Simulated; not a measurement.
# Pt4Zn4N2SbGa2, r2SCAN: a self-consistent calculation at fixed positions

Program: an electronic-structure code (development build), plane waves with its own PAW datasets. The cell is a stack of two films. It was generated, and needn't be a real material.

## Input

Lengths are in Å, energies in eV and positions fractional. Keys for the starting density, mixing and convergence are left out.

```yaml
crystal:
  lattice:
    - [3.634025, 0.007543, 0.023973]
    - [0.006867, 3.296495, -0.012388]
    - [0.115117, -0.065342, 17.423429]
  atoms:
    - { symbol: Pt, position: [0.433067, 0.949418, 0.103658] }
    - { symbol: Pt, position: [0.436173, 0.91131, 0.238981] }
    - { symbol: Pt, position: [0.463159, 0.94806, 0.384171] }
    - { symbol: Pt, position: [0.483574, 0.97154, 0.52667] }
    - { symbol: Zn, position: [0.978848, 0.48009, 0.036498] }
    - { symbol: Zn, position: [0.997451, 0.476787, 0.171157] }
    - { symbol: Zn, position: [0.99677, 0.500364, 0.325108] }
    - { symbol: Zn, position: [0.930328, 0.456599, 0.460765] }
    - { symbol: "N", position: [0.062646, 0.951842, 0.864354] }
    - { symbol: "N", position: [0.587423, 0.384172, 0.854602] }
    - { symbol: Sb, position: [0.506139, 0.873148, 0.647338] }
    - { symbol: Ga, position: [0.004417, 0.410023, 0.775163] }
    - { symbol: Ga, position: [0.522196, 0.84241, 0.945495] }
kpoints:
  mp_grid: { grid: [5, 6, 1], shift: [0.0, 0.0, 0.5] }
magnetization:
  spin_polarized: false
scf:
  occupations: { method: fermi_dirac }
  lower_state_search: "off"
hamiltonian:
  pseudopotentials: { kind: paw }
  xc: r2scan
basis:
  ecutwfc: 500
```

## Result

- Free energy: -78293.2333 eV per cell, -6022.5564 eV per atom (its zero depends on the PAW datasets)
- Energy extrapolated to zero smearing: -78293.1577 eV per cell
- Valence electrons: 171
- k-points at the start of the run: 16
- Spin: not polarised

Electrons near each atom are the smooth valence density's integral over a sphere (radii in Å: Pt 1.40, Zn 1.40, N 1.02, Sb 1.40, Ga 1.40). The spheres may overlap, only waves up to 11 Å⁻¹ are summed, and the values aren't ionic charges.

| Atom | Electrons |
|---|---|
| Pt 1 | 17.24 |
| Pt 2 | 17.29 |
| Pt 3 | 17.24 |
| Pt 4 | 17.52 |
| Zn 5 | 11.36 |
| Zn 6 | 11.62 |
| Zn 7 | 11.53 |
| Zn 8 | 11.42 |
| N 9 | 4.48 |
| N 10 | 4.51 |
| Sb 11 | 13.48 |
| Ga 12 | 11.90 |
| Ga 13 | 11.95 |

Long-wave Fourier components of the smooth valence density, as its integral over the cell times exp(-iG·r), in electrons:

| h k l | d, Å | Re | Im |
|---|---|---|---|
| 0 0 1 | 17.422 | -3.57 | -27.4 |
| 0 0 2 | 8.711 | 5.07 | 0.29 |
| 0 0 3 | 5.807 | -8.93 | -7.52 |
| 0 0 4 | 4.356 | -3.28 | -1.88 |
| 1 0 0 | 3.634 | -22.0 | -6.91 |
| 1 0 1 | 3.567 | 2.02 | 0.19 |
| 1 0 -1 | 3.548 | 20.3 | -4.92 |
| 0 0 5 | 3.484 | -1.34 | 1.29 |
| 1 0 2 | 3.369 | -18.3 | 17.7 |
| 1 0 -2 | 3.338 | -7.84 | -3.56 |
| 0 1 0 | 3.296 | 13.8 | 19.6 |
| 0 1 -1 | 3.243 | -16.8 | 3.88 |
| 0 1 1 | 3.235 | -3.52 | -1.89 |
| 1 0 3 | 3.099 | -6.92 | -23.3 |

This state isn't known to be the ground state.
